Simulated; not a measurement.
# Al2H6, PBE: a self-consistent calculation at fixed positions

Program: an electronic-structure code (development build), plane waves with its own PAW datasets. The cell matches entry 4343802 of the Crystallography Open Database, at 1.041 times its volume per atom.

## Input

Lengths are in Å, energies in eV and positions fractional. Keys for the starting density, mixing and convergence are left out.

```yaml
crystal:
  lattice:
    - [2.245071, 3.888575, 0.0]
    - [-2.245071, 3.888575, 0.0]
    - [0.0, -2.592383, 3.977275]
  atoms:
    - { symbol: Al, position: [0.0, 0.0, 0.0] }
    - { symbol: Al, position: [0.5, 0.5, 0.5] }
    - { symbol: H, position: [0.878, 0.622, 0.75] }
    - { symbol: H, position: [0.25, 0.878, 0.75] }
    - { symbol: H, position: [0.622, 0.25, 0.75] }
    - { symbol: H, position: [0.122, 0.378, 0.25] }
    - { symbol: H, position: [0.75, 0.122, 0.25] }
    - { symbol: H, position: [0.378, 0.75, 0.25] }
kpoints:
  mp_grid: { grid: [5, 5, 5], shift: [0.0, 0.0, 0.0] }
magnetization:
  spin_polarized: false
scf:
  occupations: { method: fermi_dirac }
  lower_state_search: "off"
hamiltonian:
  pseudopotentials: { kind: paw }
  xc: pbe
basis:
  ecutwfc: 420
```

## Result

- Free energy: -1170.2586 eV per cell, -146.2823 eV per atom (its zero depends on the PAW datasets)
- Energy extrapolated to zero smearing: -1170.2586 eV per cell
- Valence electrons: 12
- k-points at the start of the run: 19
- Spin: not polarised

Electrons near each atom are the smooth valence density's integral over a sphere (radii in Å: Al 1.40, H 0.66). The spheres may overlap, only waves up to 11 Å⁻¹ are summed, and the values aren't ionic charges.

| Atom | Electrons |
|---|---|
| Al 1 | 2.40 |
| Al 2 | 2.40 |
| H 3 | 0.73 |
| H 4 | 0.73 |
| H 5 | 0.73 |
| H 6 | 0.73 |
| H 7 | 0.73 |
| H 8 | 0.73 |

Long-wave Fourier components of the smooth valence density, as its integral over the cell times exp(-iG·r), in electrons:

| h k l | d, Å | Re | Im |
|---|---|---|---|
| 1 0 -1 | 3.258 | 1.85 | 0.00 |
| 1 1 0 | 3.258 | 1.85 | 0.00 |
| 0 1 -1 | 3.258 | 1.85 | 0.00 |
| 1 0 1 | 2.367 | -0.45 | 0.00 |
| 0 1 1 | 2.367 | -0.45 | 0.00 |
| 1 1 -2 | 2.367 | -0.45 | 0.00 |
| 1 -1 0 | 2.245 | -1.67 | 0.00 |
| 2 1 -1 | 2.245 | -1.67 | 0.00 |
| 1 2 -1 | 2.245 | -1.67 | 0.00 |
| 0 0 2 | 1.989 | -3.21 | 0.00 |
| 1 -1 1 | 1.955 | 2.36 | 0.00 |
| 1 -1 -1 | 1.955 | -2.36 | 0.00 |
| 2 1 0 | 1.955 | -2.36 | 0.00 |
| 2 1 -2 | 1.955 | 2.36 | 0.00 |

This state isn't known to be the ground state.
